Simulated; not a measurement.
# K4O4, r2SCAN: a self-consistent calculation at fixed positions

Program: an electronic-structure code (development build), plane waves with its own PAW datasets. The cell is disordered. It was generated, and needn't be a real material.

## Input

Lengths are in Å, energies in eV and positions fractional. Keys for the starting density, mixing and convergence are left out.

```yaml
crystal:
  lattice:
    - [5.941419, 0.840307, -0.365556]
    - [-0.454015, 4.924917, 0.749392]
    - [0.93395, -0.079706, 5.236989]
  atoms:
    - { symbol: K, position: [0.228043, 0.269067, 0.500682] }
    - { symbol: K, position: [0.508678, 0.054795, 0.987992] }
    - { symbol: K, position: [0.931257, 0.446324, 0.020263] }
    - { symbol: K, position: [0.811688, 0.822632, 0.49576] }
    - { symbol: O, position: [0.512409, 0.60595, 0.301946] }
    - { symbol: O, position: [0.458882, 0.558427, 0.001257] }
    - { symbol: O, position: [0.132272, 0.83352, 0.765479] }
    - { symbol: O, position: [0.225179, 0.70767, 0.180162] }
kpoints:
  mp_grid: { grid: [3, 4, 4], shift: [0.0, 0.5, 0.0] }
magnetization:
  spin_polarized: false
scf:
  occupations: { method: methfessel_paxton, width: 0.0339 }
  lower_state_search: "off"
hamiltonian:
  pseudopotentials: { kind: paw }
  xc: r2scan
basis:
  ecutwfc: 500
```

## Result

- Free energy: -8435.4633 eV per cell, -1054.4329 eV per atom (its zero depends on the PAW datasets)
- Energy extrapolated to zero smearing: -8435.4634 eV per cell
- Valence electrons: 60
- k-points at the start of the run: 24
- Spin: not polarised

Electrons near each atom are the smooth valence density's integral over a sphere (radii in Å: K 1.40, O 0.95). The spheres may overlap, only waves up to 11 Å⁻¹ are summed, and the values aren't ionic charges.

| Atom | Electrons |
|---|---|
| K 1 | 7.92 |
| K 2 | 7.93 |
| K 3 | 7.92 |
| K 4 | 7.90 |
| O 5 | 5.46 |
| O 6 | 5.43 |
| O 7 | 5.46 |
| O 8 | 5.41 |

Long-wave Fourier components of the smooth valence density, as the integral over the cell of the density times exp(-iG·r), in electrons:

| h k l | d, Å | Re | Im |
|---|---|---|---|
| 1 0 0 | 5.972 | -3.08 | -8.05 |
| 0 0 1 | 5.253 | 6.58 | -5.11 |
| 0 1 0 | 4.966 | -5.79 | 10.5 |
| 1 0 1 | 4.174 | -6.24 | 6.14 |
| 1 1 0 | 3.869 | -1.63 | 1.78 |
| 0 1 1 | 3.832 | -2.65 | 8.50 |
| 1 -1 0 | 3.770 | 1.81 | 0.70 |
| 1 0 -1 | 3.749 | -6.38 | -6.85 |
| 0 1 -1 | 3.421 | -7.97 | -8.52 |
| 1 1 1 | 3.381 | 3.08 | -6.46 |
| 1 -1 -1 | 3.089 | -27.1 | -1.51 |
| 1 -1 1 | 3.037 | -12.5 | -2.76 |
| 2 0 0 | 2.986 | 3.38 | 0.71 |
| 1 1 -1 | 2.904 | 7.96 | -1.79 |

This state isn't known to be the ground state.
